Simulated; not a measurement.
# YbB2Ru3, PBE: a self-consistent calculation at fixed positions

Program: an electronic-structure code (development build), plane waves with its own PAW datasets. The cell is strained, with displaced atoms. It was generated, and needn't be a real material.

## Input

Lengths are in Å, energies in eV and positions fractional. Keys for the starting density, mixing and convergence are left out.

```yaml
crystal:
  lattice:
    - [2.740121, 4.743208, 0.074988]
    - [-2.571646, 4.645939, 0.054692]
    - [0.011175, 0.041224, 3.113255]
  atoms:
    - { symbol: Yb, position: [0.012575, 0.027465, 0.019341] }
    - { symbol: B, position: [0.364372, 0.315304, 0.051707] }
    - { symbol: B, position: [0.657424, 0.692752, 0.06006] }
    - { symbol: Ru, position: [0.525758, 0.502454, 0.52815] }
    - { symbol: Ru, position: [0.490151, 0.017626, 0.472286] }
    - { symbol: Ru, position: [0.99496, 0.488036, 0.474831] }
kpoints:
  mp_grid: { grid: [4, 4, 6], shift: [0.5, 0.0, 0.0] }
magnetization:
  spin_polarized: true
scf:
  occupations: { method: fermi_dirac }
hamiltonian:
  pseudopotentials: { kind: paw }
  xc: pbe
basis:
  ecutwfc: 420
```

## Result

- Free energy: -31743.7285 eV per cell, -5290.6214 eV per atom (its zero depends on the PAW datasets)
- Energy extrapolated to zero smearing: -31743.6104 eV per cell
- Valence electrons: 78
- k-points at the start of the run: 48
- Spin: collinear, with every site's spin moment under 0.01 μB

Electrons near each atom are the smooth valence density's integral over a sphere (radii in Å: Yb 1.40, B 1.15, Ru 1.40). The spheres may overlap, only waves up to 11 Å⁻¹ are summed, and the values aren't ionic charges.

| Atom | Electrons |
|---|---|
| Yb 1 | 22.19 |
| B 2 | 3.31 |
| B 3 | 3.35 |
| Ru 4 | 15.56 |
| Ru 5 | 15.88 |
| Ru 6 | 15.54 |

Long-wave Fourier components of the smooth valence density, as its integral over the cell times exp(-iG·r), in electrons:

| h k l | d, Å | Re | Im |
|---|---|---|---|
| 1 0 0 | 4.694 | 4.72 | 0.29 |
| 1 1 0 | 4.691 | 4.26 | -7.83 |
| 0 1 0 | 4.551 | 5.25 | -5.55 |
| 0 0 1 | 3.112 | -10.1 | -4.73 |
| 2 1 0 | 2.738 | 8.58 | -3.58 |
| 1 -1 0 | 2.655 | 8.58 | -1.05 |
| 1 2 0 | 2.653 | 7.44 | -1.91 |
| 1 1 1 | 2.626 | 21.5 | 1.34 |
| 1 0 1 | 2.617 | 21.4 | -4.82 |
| 0 1 1 | 2.578 | 21.4 | -4.20 |
| 1 0 -1 | 2.571 | 21.8 | 0.43 |
| 1 1 -1 | 2.562 | 21.6 | -4.48 |
| 0 1 -1 | 2.560 | 22.3 | 1.95 |
| 2 0 0 | 2.347 | 34.6 | -3.04 |

This state isn't known to be the ground state.
